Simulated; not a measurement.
# Yb2B2O6, r2SCAN: a self-consistent calculation at fixed positions

Program: an electronic-structure code (development build), plane waves with its own PAW datasets. The cell matches entry 7209473 of the Crystallography Open Database, at 1.039 times its volume per atom.

## Input

Lengths are in Å, energies in eV and positions fractional. Keys for the starting density, mixing and convergence are left out.

```yaml
crystal:
  lattice:
    - [2.492103, 4.316448, 0.0]
    - [-2.492103, 4.316448, 0.0]
    - [0.0, -2.877632, 5.504807]
  atoms:
    - { symbol: Yb, position: [0.0, 0.0, 0.0] }
    - { symbol: Yb, position: [0.5, 0.5, 0.5] }
    - { symbol: B, position: [0.25, 0.25, 0.75] }
    - { symbol: B, position: [0.75, 0.75, 0.25] }
    - { symbol: O, position: [0.5301, 0.25, 0.75] }
    - { symbol: O, position: [0.9699, 0.5301, 0.75] }
    - { symbol: O, position: [0.25, 0.9699, 0.75] }
    - { symbol: O, position: [0.4699, 0.75, 0.25] }
    - { symbol: O, position: [0.0301, 0.4699, 0.25] }
    - { symbol: O, position: [0.75, 0.0301, 0.25] }
kpoints:
  mp_grid: { grid: [4, 4, 3], shift: [0.0, 0.0, 0.5] }
magnetization:
  spin_polarized: false
scf:
  occupations: { method: fermi_dirac }
  lower_state_search: standard
hamiltonian:
  pseudopotentials: { kind: paw }
  xc: r2scan
basis:
  ecutwfc: 500
```

## Result

- Free energy: -31350.8664 eV per cell, -3135.0866 eV per atom (its zero depends on the PAW datasets)
- Energy extrapolated to zero smearing: -31350.6344 eV per cell
- Valence electrons: 90
- k-points at the start of the run: 17
- Spin: not polarised

Electrons near each atom are the smooth valence density's integral over a sphere (radii in Å: Yb 1.40, B 1.15, O 0.95). The spheres may overlap, only waves up to 11 Å⁻¹ are summed, and the values aren't ionic charges.

| Atom | Electrons |
|---|---|
| Yb 1 | 22.00 |
| Yb 2 | 22.00 |
| B 3 | 5.07 |
| B 4 | 5.07 |
| O 5 | 5.89 |
| O 6 | 5.89 |
| O 7 | 5.89 |
| O 8 | 5.89 |
| O 9 | 5.89 |
| O 10 | 5.89 |

Long-wave Fourier components of the smooth valence density, as its integral over the cell times exp(-iG·r), in electrons:

| h k l | d, Å | Re | Im |
|---|---|---|---|
| 0 1 -1 | 3.825 | 27.3 | 0.00 |
| 1 0 -1 | 3.825 | 27.3 | 0.00 |
| 1 1 0 | 3.825 | 27.3 | 0.00 |
| 1 1 -2 | 2.984 | 40.4 | 0.00 |
| 0 1 1 | 2.984 | 40.4 | 0.00 |
| 1 0 1 | 2.984 | 40.4 | 0.00 |
| 0 0 2 | 2.752 | 3.15 | 0.00 |
| 1 2 -1 | 2.492 | 20.1 | 0.00 |
| 1 -1 0 | 2.492 | 20.1 | 0.00 |
| 2 1 -1 | 2.492 | 20.1 | 0.00 |
| 1 2 0 | 2.270 | 16.8 | 0.00 |
| 1 2 -2 | 2.270 | -16.8 | 0.00 |
| 2 1 0 | 2.270 | -16.8 | 0.00 |
| 2 1 -2 | 2.270 | 16.8 | 0.00 |

This state isn't known to be the ground state.
